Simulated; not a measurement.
# Ca2Rh2Sm2, r2SCAN: a self-consistent calculation at fixed positions

Program: an electronic-structure code (development build), plane waves with its own PAW datasets. The cell is a known structure type with other elements put in, at an estimated volume. It was generated, and needn't be a real material.

## Input

Lengths are in Å, energies in eV and positions fractional. Keys for the starting density, mixing and convergence are left out.

```yaml
crystal:
  lattice:
    - [4.477794, 0.0, 0.0]
    - [0.0, 4.477794, 0.0]
    - [0.0, 0.0, 7.157191]
  atoms:
    - { symbol: Ca, position: [0.25, 0.25, 0.175] }
    - { symbol: Ca, position: [0.75, 0.75, 0.825] }
    - { symbol: Rh, position: [0.75, 0.25, 0.0] }
    - { symbol: Rh, position: [0.25, 0.75, 0.0] }
    - { symbol: Sm, position: [0.25, 0.25, 0.679] }
    - { symbol: Sm, position: [0.75, 0.75, 0.321] }
kpoints:
  mp_grid: { grid: [4, 4, 3], shift: [0.0, 0.0, 0.5] }
magnetization:
  spin_polarized: false
scf:
  occupations: { method: fermi_dirac }
  lower_state_search: standard
hamiltonian:
  pseudopotentials: { kind: paw }
  xc: r2scan
basis:
  ecutwfc: 500
```

## Result

- Free energy: -32980.1682 eV per cell, -5496.6947 eV per atom (its zero depends on the PAW datasets)
- Energy extrapolated to zero smearing: -32979.9836 eV per cell
- Valence electrons: 86
- k-points at the start of the run: 26 (the crystal's symmetry wasn't imposed)
- Spin: not polarised

Electrons near each atom are the smooth valence density's integral over a sphere (radii in Å: Ca 1.40, Rh 1.40, Sm 1.40). The spheres may overlap, only waves up to 11 Å⁻¹ are summed, and the values aren't ionic charges.

| Atom | Electrons |
|---|---|
| Ca 1 | 8.99 |
| Ca 2 | 8.99 |
| Rh 3 | 16.44 |
| Rh 4 | 16.44 |
| Sm 5 | 13.68 |
| Sm 6 | 13.68 |

Long-wave Fourier components of the smooth valence density, as its integral over the cell times exp(-iG·r), in electrons:

| h k l | d, Å | Re | Im |
|---|---|---|---|
| 0 0 1 | 7.157 | 27.3 | 0.00 |
| 0 1 1 | 3.796 | 7.07 | 0.00 |
| 0 1 -1 | 3.796 | -7.07 | 0.00 |
| 1 0 1 | 3.796 | 7.06 | 0.01 |
| 1 0 -1 | 3.796 | -7.06 | -0.01 |
| 0 0 2 | 3.579 | 4.41 | 0.00 |
| 1 1 0 | 3.166 | -7.26 | -0.01 |
| 1 -1 0 | 3.166 | 7.26 | 0.01 |
| 1 1 1 | 2.896 | 23.0 | 0.01 |
| 1 1 -1 | 2.896 | 23.0 | 0.01 |
| 1 -1 1 | 2.896 | -23.0 | -0.01 |
| 1 -1 -1 | 2.896 | -23.0 | -0.01 |
| 0 1 2 | 2.796 | -21.2 | 0.00 |
| 0 1 -2 | 2.796 | 21.2 | 0.00 |

This state isn't known to be the ground state.
